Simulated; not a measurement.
# W2Fe2O8, a composed functional: a self-consistent calculation at fixed positions

Program: an electronic-structure code (development build), plane waves with its own PAW datasets. The cell matches entry 9000223 of the Crystallography Open Database, at 0.965 times its volume per atom.

## Input

Lengths are in Å, energies in eV and positions fractional. Keys for the starting density, mixing and convergence are left out.

```yaml
crystal:
  lattice:
    - [4.69604067, 0.0, 0.0]
    - [0.0, 5.65145227, 0.0]
    - [-0.00685683, 0.0, 4.90846414]
  atoms:
    - { symbol: W, position: [0.0, 0.1808, 0.25] }
    - { symbol: W, position: [0.0, 0.8192, 0.75] }
    - { symbol: Fe, position: [0.5, 0.3215, 0.75] }
    - { symbol: Fe, position: [0.5, 0.6785, 0.25] }
    - { symbol: O, position: [0.2167, 0.1017, 0.5833] }
    - { symbol: O, position: [0.7833, 0.1017, 0.9167] }
    - { symbol: O, position: [0.7833, 0.8983, 0.4167] }
    - { symbol: O, position: [0.2167, 0.8983, 0.0833] }
    - { symbol: O, position: [0.2583, 0.39, 0.09] }
    - { symbol: O, position: [0.7417, 0.39, 0.41] }
    - { symbol: O, position: [0.7417, 0.61, 0.91] }
    - { symbol: O, position: [0.2583, 0.61, 0.59] }
kpoints:
  mp_grid: { grid: [4, 3, 4], shift: [0.5, 0.5, 0.5] }
magnetization:
  spin_polarized: false
scf:
  occupations: { method: fermi_dirac }
  lower_state_search: "off"
hamiltonian:
  pseudopotentials: { kind: paw }
  xc: { exchange: { rpbe: 0.88, b88: 0.12 }, correlation: pbe }
basis:
  ecutwfc: 420
```

## Result

- Free energy: -34323.9280 eV per cell, -2860.3273 eV per atom (its zero depends on the PAW datasets)
- Energy extrapolated to zero smearing: -34323.8109 eV per cell
- Valence electrons: 108
- k-points at the start of the run: 16
- Spin: not polarised

Electrons near each atom are the smooth valence density's integral over a sphere (radii in Å: W 1.40, Fe 1.40, O 0.95). The spheres may overlap, only waves up to 11 Å⁻¹ are summed, and the values aren't ionic charges.

| Atom | Electrons |
|---|---|
| W 1 | 13.20 |
| W 2 | 13.20 |
| Fe 3 | 15.80 |
| Fe 4 | 15.80 |
| O 5 | 5.77 |
| O 6 | 5.77 |
| O 7 | 5.77 |
| O 8 | 5.77 |
| O 9 | 5.72 |
| O 10 | 5.72 |
| O 11 | 5.72 |
| O 12 | 5.72 |

Long-wave Fourier components of the smooth valence density, as the integral over the cell of the density times exp(-iG·r), in electrons:

| h k l | d, Å | Re | Im |
|---|---|---|---|
| 0 1 0 | 5.652 | -2.22 | 0.00 |
| 1 0 0 | 4.696 | -3.52 | 0.00 |
| 0 1 1 | 3.706 | 5.99 | 0.00 |
| 0 1 -1 | 3.706 | -5.99 | 0.00 |
| 1 1 0 | 3.612 | 21.9 | 0.00 |
| 1 -1 0 | 3.612 | 21.9 | 0.00 |
| 1 1 -1 | 2.911 | 30.6 | 0.00 |
| 1 -1 -1 | 2.911 | -30.6 | 0.00 |
| 1 1 1 | 2.908 | -31.7 | 0.00 |
| 1 -1 1 | 2.908 | 31.7 | 0.00 |
| 0 2 0 | 2.826 | -14.2 | 0.00 |
| 0 0 2 | 2.454 | -17.0 | 0.00 |
| 0 2 1 | 2.449 | -8.79 | 0.00 |
| 0 2 -1 | 2.449 | 8.79 | 0.00 |

This state isn't known to be the ground state. Spin polarisation was switched off, and a magnetic state may lie much lower.
